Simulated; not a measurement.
# TiHg, PBEsol: a self-consistent calculation at fixed positions

Program: an electronic-structure code (development build), plane waves with its own PAW datasets. The cell is a known structure type with other elements put in, at an estimated volume. It was generated, and needn't be a real material.

## Input

Lengths are in Å, energies in eV and positions fractional. Keys for the starting density, mixing and convergence are left out.

```yaml
crystal:
  lattice:
    - [3.30892, 0.0, 0.0]
    - [0.0, 3.30892, 0.0]
    - [0.0, 0.0, 3.30892]
  atoms:
    - { symbol: Ti, position: [0.0, 0.0, 0.0] }
    - { symbol: Hg, position: [0.5, 0.5, 0.5] }
kpoints:
  mp_grid: { grid: [5, 5, 5], shift: [0.0, 0.0, 0.0] }
magnetization:
  spin_polarized: false
scf:
  occupations: { method: fermi_dirac }
  lower_state_search: "off"
hamiltonian:
  pseudopotentials: { kind: paw }
  xc: pbesol
basis:
  ecutwfc: 420
```

## Result

- Free energy: -16142.1270 eV per cell, -8071.0635 eV per atom (its zero depends on the PAW datasets)
- Energy extrapolated to zero smearing: -16142.0926 eV per cell
- Valence electrons: 32
- k-points at the start of the run: 10
- Spin: not polarised

Electrons near each atom are the smooth valence density's integral over a sphere (radii in Å: Ti 1.40, Hg 1.40). The spheres may overlap, only waves up to 11 Å⁻¹ are summed, and the values aren't ionic charges.

| Atom | Electrons |
|---|---|
| Ti 1 | 10.78 |
| Hg 2 | 18.83 |

Long-wave Fourier components of the smooth valence density, as the integral over the cell of the density times exp(-iG·r), in electrons:

| h k l | d, Å | Re | Im |
|---|---|---|---|
| 0 0 1 | 3.309 | -5.65 | 0.00 |
| 0 1 0 | 3.309 | -5.65 | 0.00 |
| 1 0 0 | 3.309 | -5.65 | 0.00 |
| 0 1 1 | 2.340 | 15.4 | 0.00 |
| 0 1 -1 | 2.340 | 15.4 | 0.00 |
| 1 0 1 | 2.340 | 15.4 | 0.00 |
| 1 0 -1 | 2.340 | 15.4 | 0.00 |
| 1 1 0 | 2.340 | 15.4 | 0.00 |
| 1 -1 0 | 2.340 | 15.4 | 0.00 |
| 1 1 1 | 1.910 | -2.57 | 0.00 |
| 1 1 -1 | 1.910 | -2.57 | 0.00 |
| 1 -1 1 | 1.910 | -2.57 | 0.00 |
| 1 -1 -1 | 1.910 | -2.57 | 0.00 |
| 0 0 2 | 1.655 | 9.12 | 0.00 |

This state isn't known to be the ground state.
